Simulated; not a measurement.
# Ga3Zn3Nd3, PBE: a self-consistent calculation at fixed positions

Program: an electronic-structure code (development build), plane waves with its own PAW datasets. The cell is a known structure type with other elements put in, then strained and with its atoms displaced. It was generated, and needn't be a real material.

## Input

Lengths are in Å, energies in eV and positions fractional. Keys for the starting density, mixing and convergence are left out.

```yaml
crystal:
  lattice:
    - [2.464826, 4.0009, -0.092517]
    - [-2.42309, 3.976803, 0.093729]
    - [-0.407773, 0.001533, 10.172819]
  atoms:
    - { symbol: Ga, position: [0.986373, 0.018012, 0.004038] }
    - { symbol: Zn, position: [0.987513, 0.049289, 0.294365] }
    - { symbol: Zn, position: [0.043124, 0.99327, 0.699996] }
    - { symbol: Nd, position: [0.35759, 0.335127, 0.497222] }
    - { symbol: Zn, position: [0.642786, 0.692786, 0.002141] }
    - { symbol: Nd, position: [0.350307, 0.383675, 0.152415] }
    - { symbol: Nd, position: [0.362172, 0.315352, 0.826896] }
    - { symbol: Ga, position: [0.69546, 0.638257, 0.368145] }
    - { symbol: Ga, position: [0.699289, 0.657357, 0.636294] }
kpoints:
  mp_grid: { grid: [4, 4, 2], shift: [0.5, 0.0, 0.5] }
magnetization:
  spin_polarized: false
scf:
  occupations: { method: fermi_dirac }
  lower_state_search: "off"
hamiltonian:
  pseudopotentials: { kind: paw }
  xc: pbe
basis:
  ecutwfc: 420
```

## Result

- Free energy: -43297.8735 eV per cell, -4810.8748 eV per atom (its zero depends on the PAW datasets)
- Energy extrapolated to zero smearing: -43296.9928 eV per cell
- Valence electrons: 117
- k-points at the start of the run: 16
- Spin: not polarised

Electrons near each atom are the smooth valence density's integral over a sphere (radii in Å: Ga 1.40, Zn 1.40, Nd 1.40). The spheres may overlap, only waves up to 11 Å⁻¹ are summed, and the values aren't ionic charges.

| Atom | Electrons |
|---|---|
| Ga 1 | 12.03 |
| Zn 2 | 11.20 |
| Zn 3 | 11.22 |
| Nd 4 | 11.57 |
| Zn 5 | 11.28 |
| Nd 6 | 11.61 |
| Nd 7 | 11.60 |
| Ga 8 | 12.05 |
| Ga 9 | 12.00 |

Long-wave Fourier components of the smooth valence density, as its integral over the cell times exp(-iG·r), in electrons:

| h k l | d, Å | Re | Im |
|---|---|---|---|
| 0 0 1 | 10.150 | 1.18 | 0.29 |
| 0 0 2 | 5.075 | 2.76 | -2.26 |
| 1 0 0 | 4.180 | -0.20 | 5.35 |
| 0 1 0 | 4.142 | -1.45 | 0.15 |
| 1 1 0 | 3.989 | 4.82 | -5.30 |
| 1 0 -1 | 3.958 | 0.12 | -3.25 |
| 0 1 1 | 3.928 | 7.19 | 0.94 |
| 1 0 1 | 3.777 | 6.15 | -5.45 |
| 0 1 -1 | 3.748 | 10.3 | -5.00 |
| 1 1 1 | 3.713 | 7.96 | 0.69 |
| 1 1 -1 | 3.711 | 8.60 | 8.27 |
| 0 0 3 | 3.383 | 26.3 | -4.34 |
| 1 0 -2 | 3.337 | -7.95 | 7.44 |
| 0 1 2 | 3.319 | -3.37 | 7.15 |

This state isn't known to be the ground state.
